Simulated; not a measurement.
# LuBr6YNa2, r2SCAN +U: a self-consistent calculation at fixed positions

Program: an electronic-structure code (development build), plane waves with its own PAW datasets. The cell is a known structure type with other elements put in, then strained and with its atoms displaced. It was generated, and needn't be a real material.

## Input

Lengths are in Å, energies in eV and positions fractional. Keys for the starting density, mixing and convergence are left out.

```yaml
crystal:
  lattice:
    - [0.06369, 5.464657, 5.559687]
    - [5.507226, 0.135897, 5.48748]
    - [5.424092, 5.309316, 0.219032]
  atoms:
    - { symbol: Lu, position: [0.496661, 0.518087, 0.490095] }
    - { symbol: Br, position: [0.742327, 0.257383, 0.239024] }
    - { symbol: Br, position: [0.239372, 0.74566, 0.253539] }
    - { symbol: Br, position: [0.244554, 0.740734, 0.765355] }
    - { symbol: Br, position: [0.736696, 0.269216, 0.740906] }
    - { symbol: Br, position: [0.252645, 0.24443, 0.78093] }
    - { symbol: Br, position: [0.752573, 0.77714, 0.22067] }
    - { symbol: "Y", position: [0.004699, 0.996764, 0.99207] }
    - { symbol: Na, position: [0.21361, 0.271334, 0.27007] }
    - { symbol: Na, position: [0.748144, 0.755054, 0.781109] }
kpoints:
  mp_grid: { grid: [3, 3, 3], shift: [0.5, 0.0, 0.0] }
magnetization:
  spin_polarized: false
scf:
  occupations: { method: fermi_dirac }
  lower_state_search: "off"
hamiltonian:
  pseudopotentials: { kind: paw }
  xc: r2scan
  hubbard:
    projectors: all-electron-ortho-atomic
    sites: [{ species: Lu, l: f, u_eff: 2.76 }]
basis:
  ecutwfc: 500
```

## Result

- Free energy: -38352.5998 eV per cell, -3835.2600 eV per atom (its zero depends on the PAW datasets)
- Energy extrapolated to zero smearing: -38352.5317 eV per cell
- Valence electrons: 96
- k-points at the start of the run: 14
- Spin: not polarised

Electrons near each atom are the smooth valence density's integral over a sphere (radii in Å: Lu 1.40, Br 1.40, Y 1.40, Na 1.40). The spheres may overlap, only waves up to 11 Å⁻¹ are summed, and the values aren't ionic charges.

| Atom | Electrons |
|---|---|
| Lu 1 | 22.95 |
| Br 2 | 6.18 |
| Br 3 | 6.24 |
| Br 4 | 6.22 |
| Br 5 | 6.22 |
| Br 6 | 6.18 |
| Br 7 | 6.23 |
| Y 8 | 9.10 |
| Na 9 | 8.07 |
| Na 10 | 8.07 |

Eigenvalues of the Hubbard occupation matrices (for one spin):

- Lu 1 4f: 1.00 1.00 1.00 1.00 1.00 1.00 1.00

Long-wave Fourier components of the smooth valence density, as its integral over the cell times exp(-iG·r), in electrons:

| h k l | d, Å | Re | Im |
|---|---|---|---|
| 1 1 1 | 6.382 | -15.3 | 1.33 |
| 1 0 0 | 6.285 | -12.0 | -0.53 |
| 0 1 0 | 6.168 | -14.4 | 2.69 |
| 0 0 1 | 6.044 | -10.2 | -1.08 |
| 0 1 1 | 5.432 | 25.5 | 2.24 |
| 1 1 0 | 5.407 | 25.1 | -0.95 |
| 1 0 1 | 5.313 | 24.8 | 1.66 |
| 2 1 1 | 3.897 | 32.0 | 0.33 |
| 1 2 1 | 3.885 | 31.7 | -4.35 |
| 1 -1 0 | 3.807 | 31.4 | 4.22 |
| 1 1 2 | 3.789 | 30.9 | -4.20 |
| 1 0 -1 | 3.781 | 31.4 | 2.76 |
| 0 1 -1 | 3.691 | 31.6 | -1.26 |
| 2 2 1 | 3.330 | -9.68 | 2.34 |

This state isn't known to be the ground state.
